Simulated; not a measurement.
# Ba2Ti2B4O12Si, a composed functional: a self-consistent calculation at fixed positions

Program: an electronic-structure code (development build), plane waves with its own PAW datasets. The cell is a crystal's, with a point defect. It was generated, and needn't be a real material.

## Input

Lengths are in Å, energies in eV and positions fractional. Keys for the starting density, mixing and convergence are left out.

```yaml
crystal:
  lattice:
    - [7.610015, 4.375036, -0.016212]
    - [-2.529858, 4.363236, 0.003929]
    - [-2.54422, 1.451052, 5.498572]
  atoms:
    - { symbol: Ba, position: [0.998913, 0.9982, 0.008322] }
    - { symbol: Ba, position: [0.500517, 0.487076, 0.015806] }
    - { symbol: Ti, position: [0.257542, 0.255206, 0.513517] }
    - { symbol: Ti, position: [0.756221, 0.75725, 0.494267] }
    - { symbol: B, position: [0.388797, 0.844545, 0.289422] }
    - { symbol: B, position: [0.882757, 0.354078, 0.294213] }
    - { symbol: B, position: [0.108795, 0.63834, 0.679218] }
    - { symbol: B, position: [0.613153, 0.144201, 0.702467] }
    - { symbol: O, position: [0.041417, 0.314803, 0.295018] }
    - { symbol: O, position: [0.537676, 0.819116, 0.294964] }
    - { symbol: O, position: [0.323197, 0.130173, 0.2877] }
    - { symbol: O, position: [0.81922, 0.605032, 0.279605] }
    - { symbol: O, position: [0.285166, 0.621607, 0.289749] }
    - { symbol: O, position: [0.783289, 0.148236, 0.278556] }
    - { symbol: O, position: [0.45878, 0.176373, 0.70162] }
    - { symbol: O, position: [0.966639, 0.666538, 0.700663] }
    - { symbol: O, position: [0.194691, 0.370915, 0.722268] }
    - { symbol: O, position: [0.666825, 0.894923, 0.69449] }
    - { symbol: O, position: [0.208015, 0.871118, 0.69218] }
    - { symbol: O, position: [0.705776, 0.363339, 0.710211] }
    - { symbol: Si, position: [0.847491, 0.496207, 0.022532] }
kpoints:
  mp_grid: { grid: [2, 4, 4], shift: [0.0, 0.5, 0.0] }
magnetization:
  spin_polarized: false
scf:
  occupations: { method: fermi_dirac, width: 0.1004 }
  lower_state_search: "off"
hamiltonian:
  pseudopotentials: { kind: paw }
  xc: { exchange: rpbe, correlation: lda }
basis:
  ecutwfc: 420
```

## Result

- Free energy: -25334.2561 eV per cell, -1206.3931 eV per atom (its zero depends on the PAW datasets)
- Energy extrapolated to zero smearing: -25334.1305 eV per cell
- Valence electrons: 132
- k-points at the start of the run: 16
- Spin: not polarised

Electrons near each atom are the smooth valence density's integral over a sphere (radii in Å: Ba 1.40, Ti 1.40, B 1.15, O 0.95, Si 1.40). The spheres may overlap, only waves up to 11 Å⁻¹ are summed, and the values aren't ionic charges.

| Atom | Electrons |
|---|---|
| Ba 1 | 7.46 |
| Ba 2 | 7.39 |
| Ti 3 | 12.59 |
| Ti 4 | 11.96 |
| B 5 | 4.83 |
| B 6 | 6.16 |
| B 7 | 5.06 |
| B 8 | 5.42 |
| O 9 | 5.94 |
| O 10 | 6.01 |
| O 11 | 5.82 |
| O 12 | 6.02 |
| O 13 | 5.91 |
| O 14 | 5.99 |
| O 15 | 6.00 |
| O 16 | 6.03 |
| O 17 | 5.93 |
| O 18 | 5.95 |
| O 19 | 5.87 |
| O 20 | 5.94 |
| Si 21 | 4.59 |

Long-wave Fourier components of the smooth valence density, as its integral over the cell times exp(-iG·r), in electrons:

| h k l | d, Å | Re | Im |
|---|---|---|---|
| 1 0 0 | 8.475 | 0.63 | 2.10 |
| 0 0 1 | 5.494 | -23.6 | -1.64 |
| 1 0 -1 | 5.281 | -0.10 | 3.39 |
| 0 1 1 | 4.586 | -1.96 | 0.62 |
| 0 1 0 | 4.581 | -2.93 | -2.70 |
| 2 0 0 | 4.237 | -19.6 | 2.68 |
| 1 -1 -1 | 4.237 | -21.0 | -1.35 |
| 1 1 0 | 4.221 | -21.9 | 0.32 |
| 1 0 1 | 4.143 | 3.79 | 1.68 |
| 2 0 -1 | 3.880 | 6.51 | 1.98 |
| 1 -1 0 | 3.863 | 9.48 | -2.29 |
| 1 1 1 | 3.857 | 9.50 | -4.15 |
| 2 -1 -1 | 3.301 | 0.61 | 0.17 |
| 2 1 0 | 3.289 | 2.87 | -1.14 |

This state isn't known to be the ground state.
